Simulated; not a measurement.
# B3N6LiSr4, PBE: a self-consistent calculation at fixed positions

Program: an electronic-structure code (development build), plane waves with its own PAW datasets. The cell is strained, with displaced atoms. It was generated, and needn't be a real material.

## Input

Lengths are in Å, energies in eV and positions fractional. Keys for the starting density, mixing and convergence are left out.

```yaml
crystal:
  lattice:
    - [-3.713225, 3.677871, 3.671817]
    - [3.710467, -3.672364, 3.663552]
    - [3.703102, 3.66224, -3.66631]
  atoms:
    - { symbol: B, position: [0.996421, 0.502964, 0.503004] }
    - { symbol: B, position: [0.506282, 0.001079, 0.505357] }
    - { symbol: B, position: [0.500196, 0.503003, 0.99916] }
    - { symbol: "N", position: [0.995229, 0.3176, 0.311733] }
    - { symbol: "N", position: [0.313063, 0.001657, 0.324372] }
    - { symbol: "N", position: [0.006364, 0.690206, 0.685732] }
    - { symbol: "N", position: [0.682914, 0.002967, 0.684772] }
    - { symbol: "N", position: [0.314513, 0.315296, 0.997845] }
    - { symbol: "N", position: [0.686127, 0.687126, 0.003486] }
    - { symbol: Li, position: [0.001749, 0.000417, 0.004479] }
    - { symbol: Sr, position: [0.50355, 0.500661, 0.500937] }
    - { symbol: Sr, position: [0.50872, 0.003307, 0.004436] }
    - { symbol: Sr, position: [0.99922, 0.999282, 0.500927] }
    - { symbol: Sr, position: [0.00268, 0.502513, 0.002856] }
kpoints:
  mp_grid: { grid: [4, 4, 4], shift: [0.5, 0.0, 0.5] }
magnetization:
  spin_polarized: false
scf:
  occupations: { method: fermi_dirac }
  lower_state_search: "off"
hamiltonian:
  pseudopotentials: { kind: paw }
  xc: pbe
basis:
  ecutwfc: 420
```

## Result

- Free energy: -17168.2668 eV per cell, -1226.3048 eV per atom (its zero depends on the PAW datasets)
- Energy extrapolated to zero smearing: -17168.2668 eV per cell
- Valence electrons: 82
- k-points at the start of the run: 32
- Spin: not polarised

Electrons near each atom are the smooth valence density's integral over a sphere (radii in Å: B 1.15, N 1.02, Li 1.40, Sr 1.40). The spheres may overlap, only waves up to 11 Å⁻¹ are summed, and the values aren't ionic charges.

| Atom | Electrons |
|---|---|
| B 1 | 4.30 |
| B 2 | 4.48 |
| B 3 | 4.37 |
| N 4 | 5.04 |
| N 5 | 5.06 |
| N 6 | 5.11 |
| N 7 | 5.16 |
| N 8 | 5.07 |
| N 9 | 5.11 |
| Li 10 | 2.85 |
| Sr 11 | 8.12 |
| Sr 12 | 8.13 |
| Sr 13 | 8.13 |
| Sr 14 | 8.13 |

Long-wave Fourier components of the smooth valence density, as its integral over the cell times exp(-iG·r), in electrons:

| h k l | d, Å | Re | Im |
|---|---|---|---|
| 1 -1 0 | 5.223 | 1.91 | -0.01 |
| 1 0 -1 | 5.216 | 1.86 | 0.39 |
| 0 1 0 | 5.212 | 2.31 | 0.06 |
| 0 0 1 | 5.209 | 2.02 | -0.16 |
| 1 0 0 | 5.192 | 2.22 | 0.49 |
| 0 1 -1 | 5.185 | 1.76 | -0.31 |
| 1 -1 -1 | 3.707 | -5.28 | 0.60 |
| 1 -1 1 | 3.670 | -5.11 | 0.78 |
| 1 1 -1 | 3.668 | -5.26 | 0.34 |
| 2 -1 -1 | 3.020 | -9.75 | -0.57 |
| 1 -2 0 | 3.017 | -9.99 | -0.12 |
| 0 1 1 | 3.013 | -10.2 | 0.11 |
| 1 0 -2 | 3.013 | -10.6 | 0.19 |
| 2 -1 0 | 3.006 | -10.4 | -0.60 |

This state isn't known to be the ground state.
